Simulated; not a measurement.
# Sn4Ni4Y4Tm2Pt4, PBE: a self-consistent calculation at fixed positions

Program: an electronic-structure code (development build), plane waves with its own PAW datasets. The cell is a stack of two films. It was generated, and needn't be a real material.

## Input

Lengths are in Å, energies in eV and positions fractional. Keys for the starting density, mixing and convergence are left out.

```yaml
crystal:
  lattice:
    - [5.081773, -0.03552, 0.030616]
    - [-0.055258, 7.767789, 0.242469]
    - [0.063508, 0.323295, 10.152325]
  atoms:
    - { symbol: Sn, position: [0.152604, 0.611861, 0.580715] }
    - { symbol: Sn, position: [0.640966, 0.119876, 0.504238] }
    - { symbol: Sn, position: [0.180027, 0.305092, 0.250792] }
    - { symbol: Sn, position: [0.641908, 0.792261, 0.194575] }
    - { symbol: Ni, position: [0.183765, 0.298322, 0.511266] }
    - { symbol: Ni, position: [0.673793, 0.818751, 0.580523] }
    - { symbol: Ni, position: [0.165716, 0.614939, 0.19028] }
    - { symbol: Ni, position: [0.652588, 0.113659, 0.270743] }
    - { symbol: "Y", position: [0.142899, 0.898557, 0.401793] }
    - { symbol: "Y", position: [0.668484, 0.415894, 0.069246] }
    - { symbol: "Y", position: [0.163763, 0.99422, 0.066982] }
    - { symbol: "Y", position: [0.653599, 0.501463, 0.386178] }
    - { symbol: Tm, position: [0.028068, 0.234039, 0.768265] }
    - { symbol: Tm, position: [0.558906, 0.493115, 0.760087] }
    - { symbol: Pt, position: [0.291434, 0.869412, 0.748708] }
    - { symbol: Pt, position: [0.546427, 0.119256, 0.918696] }
    - { symbol: Pt, position: [0.017407, 0.626672, 0.897554] }
    - { symbol: Pt, position: [0.773021, 0.880477, 0.769706] }
kpoints:
  mp_grid: { grid: [4, 3, 2], shift: [0.0, 0.0, 0.0] }
magnetization:
  spin_polarized: false
scf:
  occupations: { method: fermi_dirac }
  lower_state_search: "off"
hamiltonian:
  pseudopotentials: { kind: paw }
  xc: pbe
basis:
  ecutwfc: 420
```

## Result

- Free energy: -138771.1716 eV per cell, -7709.5095 eV per atom (its zero depends on the PAW datasets)
- Energy extrapolated to zero smearing: -138770.6192 eV per cell
- Valence electrons: 290
- k-points at the start of the run: 14
- Spin: not polarised

Electrons near each atom are the smooth valence density's integral over a sphere (radii in Å: Sn 1.40, Ni 1.38, Y 1.40, Tm 1.40, Pt 1.40). The spheres may overlap, only waves up to 11 Å⁻¹ are summed, and the values aren't ionic charges.

| Atom | Electrons |
|---|---|
| Sn 1 | 12.40 |
| Sn 2 | 12.40 |
| Sn 3 | 12.41 |
| Sn 4 | 12.33 |
| Ni 5 | 17.51 |
| Ni 6 | 18.18 |
| Ni 7 | 17.43 |
| Ni 8 | 17.55 |
| Y 9 | 8.86 |
| Y 10 | 8.88 |
| Y 11 | 8.89 |
| Y 12 | 8.88 |
| Tm 13 | 20.89 |
| Tm 14 | 20.94 |
| Pt 15 | 17.09 |
| Pt 16 | 17.00 |
| Pt 17 | 16.89 |
| Pt 18 | 17.38 |

Long-wave Fourier components of the smooth valence density, as its integral over the cell times exp(-iG·r), in electrons:

| h k l | d, Å | Re | Im |
|---|---|---|---|
| 0 0 1 | 10.137 | -11.8 | 33.0 |
| 0 1 0 | 7.755 | 4.91 | 2.28 |
| 0 1 1 | 6.356 | -15.7 | 7.20 |
| 0 1 -1 | 5.980 | 8.45 | 0.70 |
| 1 0 0 | 5.081 | -4.51 | 3.95 |
| 0 0 2 | 5.068 | -47.1 | 0.81 |
| 1 0 1 | 4.566 | -4.01 | 6.55 |
| 1 0 -1 | 4.519 | 10.8 | -2.04 |
| 0 1 2 | 4.371 | 27.9 | -1.87 |
| 1 -1 0 | 4.279 | -10.4 | 21.8 |
| 1 1 0 | 4.222 | -23.6 | 24.5 |
| 0 1 -2 | 4.125 | -22.8 | -17.6 |
| 1 -1 -1 | 3.976 | -16.8 | -51.1 |
| 1 1 1 | 3.961 | 35.7 | 3.59 |

This state isn't known to be the ground state.
